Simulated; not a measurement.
# Pr2Ge3Zn6, r2SCAN: a self-consistent calculation at fixed positions

Program: an electronic-structure code (development build), plane waves with its own PAW datasets. The cell is strained, with displaced atoms. It was generated, and needn't be a real material.

## Input

Lengths are in Å, energies in eV and positions fractional. Keys for the starting density, mixing and convergence are left out.

```yaml
crystal:
  lattice:
    - [7.768861, 0.043422, -0.003037]
    - [-3.846826, 6.714505, 0.143811]
    - [-0.001626, 0.087975, 4.115409]
  atoms:
    - { symbol: Pr, position: [0.316962, 0.639907, 0.077508] }
    - { symbol: Pr, position: [0.660834, 0.327265, 0.930699] }
    - { symbol: Ge, position: [0.378921, 0.0007, 0.51491] }
    - { symbol: Ge, position: [0.63203, 0.650314, 0.483279] }
    - { symbol: Ge, position: [0.010928, 0.392228, 0.520815] }
    - { symbol: Zn, position: [0.670264, 0.981931, 0.520062] }
    - { symbol: Zn, position: [0.294579, 0.298261, 0.528166] }
    - { symbol: Zn, position: [0.997704, 0.728265, 0.488362] }
    - { symbol: Zn, position: [0.197027, 0.024919, 0.08748] }
    - { symbol: Zn, position: [0.811484, 0.826945, 0.040208] }
    - { symbol: Zn, position: [0.018949, 0.200996, 0.061269] }
kpoints:
  mp_grid: { grid: [3, 3, 5], shift: [0.0, 0.5, 0.0] }
magnetization:
  spin_polarized: false
scf:
  occupations: { method: fermi_dirac }
  lower_state_search: standard
hamiltonian:
  pseudopotentials: { kind: paw }
  xc: r2scan
basis:
  ecutwfc: 500
```

## Result

- Free energy: -46760.9067 eV per cell, -4250.9915 eV per atom (its zero depends on the PAW datasets)
- Energy extrapolated to zero smearing: -46760.5489 eV per cell
- Valence electrons: 140
- k-points at the start of the run: 23
- Spin: not polarised

Electrons near each atom are the smooth valence density's integral over a sphere (radii in Å: Pr 1.40, Ge 1.40, Zn 1.40). The spheres may overlap, only waves up to 11 Å⁻¹ are summed, and the values aren't ionic charges.

| Atom | Electrons |
|---|---|
| Pr 1 | 10.44 |
| Pr 2 | 10.38 |
| Ge 3 | 13.22 |
| Ge 4 | 13.26 |
| Ge 5 | 13.17 |
| Zn 6 | 11.34 |
| Zn 7 | 11.29 |
| Zn 8 | 11.27 |
| Zn 9 | 11.53 |
| Zn 10 | 11.49 |
| Zn 11 | 11.48 |

Long-wave Fourier components of the smooth valence density, as the integral over the cell of the density times exp(-iG·r), in electrons:

| h k l | d, Å | Re | Im |
|---|---|---|---|
| 1 0 0 | 6.761 | 6.21 | -3.27 |
| 0 1 0 | 6.731 | 9.05 | 0.26 |
| 1 -1 0 | 6.696 | 10.2 | 2.56 |
| 0 0 1 | 4.113 | -21.7 | -8.00 |
| 1 1 0 | 3.905 | -22.2 | -11.1 |
| 2 -1 0 | 3.884 | -8.62 | 11.1 |
| 1 -2 0 | 3.867 | -7.80 | -18.9 |
| 0 1 1 | 3.578 | 13.5 | -10.6 |
| 1 0 1 | 3.546 | 4.57 | -6.05 |
| 1 -1 -1 | 3.539 | 8.09 | 8.80 |
| 1 0 -1 | 3.482 | 16.7 | 6.67 |
| 1 -1 1 | 3.470 | 13.3 | -6.39 |
| 0 1 -1 | 3.445 | -0.19 | -0.84 |
| 2 0 0 | 3.381 | -5.49 | -6.33 |

This state isn't known to be the ground state. Spin polarisation was switched off, and a magnetic state may lie much lower.
